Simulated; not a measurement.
# FCs, r2SCAN: a self-consistent calculation at fixed positions

Program: an electronic-structure code (development build), plane waves with its own PAW datasets. The system is an isolated atom, molecule or cluster in a periodic box.

## Input

Lengths are in Å, energies in eV and positions fractional. Keys for the starting density, mixing and convergence are left out.

```yaml
crystal:
  lattice:
    - [10.805585, 0.0, 0.0]
    - [0.0, 10.455071, 0.0]
    - [0.0, 0.0, 9.883749]
  atoms:
    - { symbol: F, position: [0.346396, 0.962381, 0.903353] }
    - { symbol: Cs, position: [0.112244, 0.757513, 0.738528] }
kpoints:
  mp_grid: { grid: [1, 1, 1], shift: [0.0, 0.0, 0.0] }
magnetization:
  spin_polarized: false
scf:
  occupations: { method: cold, width: 0.1841 }
  lower_state_search: "off"
hamiltonian:
  pseudopotentials: { kind: paw }
  xc: r2scan
basis:
  ecutwfc: 500
```

## Result

- Free energy: -6495.1385 eV per cell, -3247.5692 eV per atom (its zero depends on the PAW datasets)
- Energy extrapolated to zero smearing: -6495.1385 eV per cell
- Valence electrons: 16
- k-points at the start of the run: 1
- Spin: not polarised

Electrons near each atom are the smooth valence density's integral over a sphere (radii in Å: F 0.96, Cs 1.40). The spheres may overlap, only waves up to 11 Å⁻¹ are summed, and the values aren't ionic charges.

| Atom | Electrons |
|---|---|
| F 1 | 6.63 |
| Cs 2 | 6.65 |

Long-wave Fourier components of the smooth valence density, as its integral over the cell times exp(-iG·r), in electrons:

| h k l | d, Å | Re | Im |
|---|---|---|---|
| 1 0 0 | 10.806 | 1.37 | -11.2 |
| 0 1 0 | 10.455 | 7.77 | 9.27 |
| 0 0 1 | 9.884 | 5.71 | 11.7 |
| 1 1 0 | 7.514 | 2.05 | -1.86 |
| 1 -1 0 | 7.514 | -9.78 | -10.4 |
| 1 0 1 | 7.293 | 4.08 | -1.85 |
| 1 0 -1 | 7.293 | -11.7 | -7.51 |
| 0 1 1 | 7.182 | -1.94 | 5.33 |
| 0 1 -1 | 7.182 | 13.7 | -3.48 |
| 1 1 1 | 5.981 | -3.21 | -3.04 |
| 1 1 -1 | 5.981 | -1.59 | -8.68 |
| 1 -1 1 | 5.981 | 3.66 | -10.5 |
| 1 -1 -1 | 5.981 | -11.8 | 3.39 |
| 2 0 0 | 5.403 | -1.50 | 0.63 |

This state isn't known to be the ground state.
